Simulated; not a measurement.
# LuBi2O4Br, r2SCAN: a self-consistent calculation at fixed positions

Program: an electronic-structure code (development build), plane waves with its own PAW datasets. The cell is strained, with displaced atoms. It was generated, and needn't be a real material.

## Input

Lengths are in Å, energies in eV and positions fractional. Keys for the starting density, mixing and convergence are left out.

```yaml
crystal:
  lattice:
    - [3.881337, -0.043213, -0.014701]
    - [-0.043213, 3.769283, -0.032859]
    - [-0.034908, -0.078023, 8.922976]
  atoms:
    - { symbol: Lu, position: [0.996765, 0.036678, 0.018352] }
    - { symbol: Bi, position: [0.534831, 0.49782, 0.686846] }
    - { symbol: Bi, position: [0.552616, 0.538656, 0.276398] }
    - { symbol: O, position: [0.49971, 0.040688, 0.852866] }
    - { symbol: O, position: [0.033222, 0.486001, 0.829454] }
    - { symbol: O, position: [0.542685, 0.991448, 0.135151] }
    - { symbol: O, position: [0.051617, 0.491874, 0.184055] }
    - { symbol: Br, position: [0.004655, 0.996216, 0.488282] }
kpoints:
  mp_grid: { grid: [5, 5, 2], shift: [0.5, 0.0, 0.5] }
magnetization:
  spin_polarized: false
scf:
  occupations: { method: fermi_dirac, width: 0.0788 }
  lower_state_search: "off"
hamiltonian:
  pseudopotentials: { kind: paw }
  xc: r2scan
basis:
  ecutwfc: 500
```

## Result

- Free energy: -44637.4875 eV per cell, -5579.6859 eV per atom (its zero depends on the PAW datasets)
- Energy extrapolated to zero smearing: -44637.4875 eV per cell
- Valence electrons: 86
- k-points at the start of the run: 25
- Spin: not polarised

Electrons near each atom are the smooth valence density's integral over a sphere (radii in Å: Lu 1.40, Bi 1.40, O 0.95, Br 1.40). The spheres may overlap, only waves up to 11 Å⁻¹ are summed, and the values aren't ionic charges.

| Atom | Electrons |
|---|---|
| Lu 1 | 22.95 |
| Bi 2 | 12.60 |
| Bi 3 | 12.88 |
| O 4 | 5.62 |
| O 5 | 5.63 |
| O 6 | 5.80 |
| O 7 | 5.82 |
| Br 8 | 6.18 |

Long-wave Fourier components of the smooth valence density, as its integral over the cell times exp(-iG·r), in electrons:

| h k l | d, Å | Re | Im |
|---|---|---|---|
| 0 0 1 | 8.922 | 22.2 | -3.87 |
| 0 0 2 | 4.461 | -1.72 | -7.55 |
| 1 0 0 | 3.881 | 4.71 | 4.20 |
| 0 1 0 | 3.768 | 3.82 | -3.86 |
| 1 0 -1 | 3.569 | 16.4 | 1.48 |
| 1 0 1 | 3.548 | 19.5 | -3.63 |
| 0 1 -1 | 3.493 | 18.2 | -3.81 |
| 0 1 1 | 3.450 | 24.2 | -7.17 |
| 0 0 3 | 2.974 | 7.47 | -2.24 |
| 1 0 -2 | 2.939 | 26.4 | -1.92 |
| 1 0 2 | 2.916 | 29.0 | -1.93 |
| 0 1 -2 | 2.904 | 34.6 | -3.55 |
| 0 1 2 | 2.854 | 33.9 | -5.75 |
| 1 -1 0 | 2.735 | 15.9 | 4.77 |

This state isn't known to be the ground state.
